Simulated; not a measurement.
# Tm3Ni3Sb3, r2SCAN: a self-consistent calculation at fixed positions

Program: an electronic-structure code (development build), plane waves with its own PAW datasets. The cell is a slab in vacuum. It was generated, and needn't be a real material.

## Input

Lengths are in Å, energies in eV and positions fractional. Keys for the starting density, mixing and convergence are left out.

```yaml
crystal:
  lattice:
    - [4.44696, 0.0, 0.0]
    - [2.19524, -3.798429, 0.0]
    - [0.0, 0.0, 19.338235]
  atoms:
    - { symbol: Tm, position: [0.73018, 0.800772, 0.137297] }
    - { symbol: Tm, position: [0.070812, 0.061852, 0.328119] }
    - { symbol: Tm, position: [0.421368, 0.427112, 0.513437] }
    - { symbol: Ni, position: [0.387079, 0.443254, 0.091334] }
    - { symbol: Ni, position: [0.761775, 0.728805, 0.283416] }
    - { symbol: Ni, position: [0.108733, 0.080605, 0.473628] }
    - { symbol: Sb, position: [0.103622, 0.050704, 0.055296] }
    - { symbol: Sb, position: [0.395979, 0.435571, 0.23994] }
    - { symbol: Sb, position: [0.768968, 0.75856, 0.422325] }
kpoints:
  mp_grid: { grid: [5, 5, 1], shift: [0.5, 0.5, 0.0] }
magnetization:
  spin_polarized: false
scf:
  occupations: { method: fermi_dirac, width: 0.0112 }
  lower_state_search: standard
hamiltonian:
  pseudopotentials: { kind: paw }
  xc: r2scan
basis:
  ecutwfc: 500
```

## Result

- Free energy: -75802.0166 eV per cell, -8422.4463 eV per atom (its zero depends on the PAW datasets)
- Energy extrapolated to zero smearing: -75801.9975 eV per cell
- Valence electrons: 168
- k-points at the start of the run: 13
- Spin: not polarised

Electrons near each atom are the smooth valence density's integral over a sphere (radii in Å: Tm 1.40, Ni 1.38, Sb 1.40). The spheres may overlap, only waves up to 11 Å⁻¹ are summed, and the values aren't ionic charges.

| Atom | Electrons |
|---|---|
| Tm 1 | 21.05 |
| Tm 2 | 21.06 |
| Tm 3 | 20.98 |
| Ni 4 | 17.77 |
| Ni 5 | 17.86 |
| Ni 6 | 17.75 |
| Sb 7 | 13.21 |
| Sb 8 | 13.29 |
| Sb 9 | 13.31 |

Long-wave Fourier components of the smooth valence density, as its integral over the cell times exp(-iG·r), in electrons:

| h k l | d, Å | Re | Im |
|---|---|---|---|
| 0 0 1 | 19.338 | -23.1 | -92.2 |
| 0 0 2 | 9.669 | 18.6 | -9.23 |
| 0 0 3 | 6.446 | -21.9 | -26.3 |
| 0 0 4 | 4.835 | 14.6 | -30.1 |
| 0 0 5 | 3.868 | -63.2 | -12.7 |
| 1 0 0 | 3.850 | 0.95 | -5.05 |
| 1 1 0 | 3.825 | 3.33 | 5.31 |
| 0 1 0 | 3.798 | 4.15 | 7.82 |
| 1 0 1 | 3.776 | 2.80 | 0.14 |
| 1 0 -1 | 3.776 | -20.1 | 11.4 |
| 1 1 1 | 3.753 | -7.41 | 21.0 |
| 1 1 -1 | 3.753 | -9.22 | -1.02 |
| 0 1 1 | 3.727 | 13.1 | 2.38 |
| 0 1 -1 | 3.727 | -22.2 | 15.4 |

This state isn't known to be the ground state.
